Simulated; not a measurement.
# ZnFeSbBiKSe2, a composed functional: a self-consistent calculation at fixed positions

Program: an electronic-structure code (development build), plane waves with its own PAW datasets. The cell is a stack of two films. It was generated, and needn't be a real material.

## Input

Lengths are in Å, energies in eV and positions fractional. Keys for the starting density, mixing and convergence are left out.

```yaml
crystal:
  lattice:
    - [4.233563, -0.009447, -0.002607]
    - [2.1086, 3.637598, 0.003004]
    - [-0.007231, 0.013796, 11.625486]
  atoms:
    - { symbol: Zn, position: [0.995499, 0.936269, 0.061723] }
    - { symbol: Fe, position: [0.662908, 0.605878, 0.191873] }
    - { symbol: Sb, position: [0.332561, 0.265005, 0.133242] }
    - { symbol: Bi, position: [0.395573, 0.690203, 0.731201] }
    - { symbol: K, position: [0.723288, 0.020929, 0.360853] }
    - { symbol: Se, position: [0.729252, 0.010658, 0.891097] }
    - { symbol: Se, position: [0.065992, 0.351641, 0.573926] }
kpoints:
  mp_grid: { grid: [5, 5, 2], shift: [0.5, 0.5, 0.0] }
magnetization:
  spin_polarized: false
scf:
  occupations: { method: fermi_dirac, width: 0.0373 }
  lower_state_search: "off"
hamiltonian:
  pseudopotentials: { kind: paw }
  xc: { exchange: { b88: 0.65, rpbe: 0.35 }, correlation: lyp }
basis:
  ecutwfc: 420
```

## Result

- Free energy: -39225.7332 eV per cell, -5603.6762 eV per atom (its zero depends on the PAW datasets)
- Energy extrapolated to zero smearing: -39225.7196 eV per cell
- Valence electrons: 99
- k-points at the start of the run: 26
- Spin: not polarised

Electrons near each atom are the smooth valence density's integral over a sphere (radii in Å: Zn 1.40, Fe 1.40, Sb 1.40, Bi 1.40, K 1.40, Se 1.40). The spheres may overlap, only waves up to 11 Å⁻¹ are summed, and the values aren't ionic charges.

| Atom | Electrons |
|---|---|
| Zn 1 | 11.65 |
| Fe 2 | 15.72 |
| Sb 3 | 13.52 |
| Bi 4 | 12.59 |
| K 5 | 7.93 |
| Se 6 | 15.11 |
| Se 7 | 14.93 |

Long-wave Fourier components of the smooth valence density, as its integral over the cell times exp(-iG·r), in electrons:

| h k l | d, Å | Re | Im |
|---|---|---|---|
| 0 0 1 | 11.626 | 17.0 | -5.29 |
| 0 0 2 | 5.813 | -6.23 | -22.9 |
| 0 0 3 | 3.875 | -15.9 | 2.34 |
| 1 0 0 | 3.667 | -1.26 | 9.47 |
| 1 1 0 | 3.653 | -5.06 | 4.32 |
| 0 1 0 | 3.642 | 4.79 | -1.48 |
| 1 0 -1 | 3.500 | -14.8 | 4.93 |
| 1 0 1 | 3.495 | 1.28 | 12.6 |
| 1 1 1 | 3.485 | 7.82 | 21.3 |
| 1 1 -1 | 3.485 | 11.3 | 7.21 |
| 0 1 1 | 3.478 | 12.9 | 10.2 |
| 0 1 -1 | 3.473 | 18.9 | 3.47 |
| 1 0 -2 | 3.105 | 45.0 | 3.37 |
| 1 0 2 | 3.099 | 1.68 | -9.31 |

This state isn't known to be the ground state.
